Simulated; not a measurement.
# Te8Cu4Cl4, LDA: a self-consistent calculation at fixed positions

Program: an electronic-structure code (development build), plane waves with its own PAW datasets. The cell is strained, with displaced atoms. It was generated, and needn't be a real material.

## Input

Lengths are in Å, energies in eV and positions fractional. Keys for the starting density, mixing and convergence are left out.

```yaml
crystal:
  lattice:
    - [8.099534, 0.007094, 0.027609]
    - [0.004266, 4.858749, -0.019971]
    - [-2.511587, -0.046015, 10.5901]
  atoms:
    - { symbol: Te, position: [0.929347, 0.258609, 0.347059] }
    - { symbol: Te, position: [0.572775, 0.789501, 0.154348] }
    - { symbol: Te, position: [0.073373, 0.690641, 0.641297] }
    - { symbol: Te, position: [0.443456, 0.227394, 0.844345] }
    - { symbol: Cu, position: [0.077854, 0.682623, 0.246217] }
    - { symbol: Cu, position: [0.44454, 0.167645, 0.247119] }
    - { symbol: Cu, position: [0.932857, 0.369754, 0.730213] }
    - { symbol: Cu, position: [0.584751, 0.851354, 0.726788] }
    - { symbol: Te, position: [0.638656, 0.497706, 0.376552] }
    - { symbol: Te, position: [0.875141, 0.984293, 0.143488] }
    - { symbol: Te, position: [0.359359, 0.503926, 0.643223] }
    - { symbol: Te, position: [0.116399, 0.02062, 0.865325] }
    - { symbol: Cl, position: [0.233758, 0.375295, 0.135173] }
    - { symbol: Cl, position: [0.283017, 0.894996, 0.391236] }
    - { symbol: Cl, position: [0.790448, 0.582744, 0.880281] }
    - { symbol: Cl, position: [0.711538, 0.131468, 0.614947] }
kpoints:
  mp_grid: { grid: [3, 4, 2], shift: [0.0, 0.0, 0.0] }
magnetization:
  spin_polarized: false
scf:
  occupations: { method: fermi_dirac }
  lower_state_search: "off"
hamiltonian:
  pseudopotentials: { kind: paw }
  xc: lda
basis:
  ecutwfc: 420
```

## Result

- Free energy: -85018.4428 eV per cell, -5313.6527 eV per atom (its zero depends on the PAW datasets)
- Energy extrapolated to zero smearing: -85018.4376 eV per cell
- Valence electrons: 232
- k-points at the start of the run: 14
- Spin: not polarised

Electrons near each atom are the smooth valence density's integral over a sphere (radii in Å: Te 1.40, Cu 1.40, Cl 1.28). The spheres may overlap, only waves up to 11 Å⁻¹ are summed, and the values aren't ionic charges.

| Atom | Electrons |
|---|---|
| Te 1 | 14.19 |
| Te 2 | 14.17 |
| Te 3 | 14.32 |
| Te 4 | 14.15 |
| Cu 5 | 18.75 |
| Cu 6 | 18.87 |
| Cu 7 | 18.90 |
| Cu 8 | 18.62 |
| Te 9 | 14.13 |
| Te 10 | 14.30 |
| Te 11 | 14.33 |
| Te 12 | 14.05 |
| Cl 13 | 6.27 |
| Cl 14 | 6.19 |
| Cl 15 | 6.17 |
| Cl 16 | 6.26 |

Long-wave Fourier components of the smooth valence density, as its integral over the cell times exp(-iG·r), in electrons:

| h k l | d, Å | Re | Im |
|---|---|---|---|
| 0 0 1 | 10.598 | -7.10 | -0.47 |
| 1 0 0 | 7.887 | 1.31 | 3.24 |
| 1 0 -1 | 7.155 | -3.77 | -2.37 |
| 1 0 1 | 5.734 | 1.42 | -1.09 |
| 0 0 2 | 5.299 | -90.3 | -10.6 |
| 1 0 -2 | 4.951 | 0.41 | -1.14 |
| 0 1 0 | 4.859 | -1.22 | -1.16 |
| 0 1 -1 | 4.431 | 23.5 | 7.78 |
| 0 1 1 | 4.403 | 27.9 | -9.92 |
| 1 -1 0 | 4.137 | -12.2 | -1.92 |
| 1 1 0 | 4.136 | -11.5 | 6.71 |
| 1 1 -1 | 4.030 | -31.6 | 11.8 |
| 1 -1 -1 | 4.009 | 39.5 | 0.54 |
| 2 0 -1 | 4.006 | 1.43 | 2.92 |

This state isn't known to be the ground state.
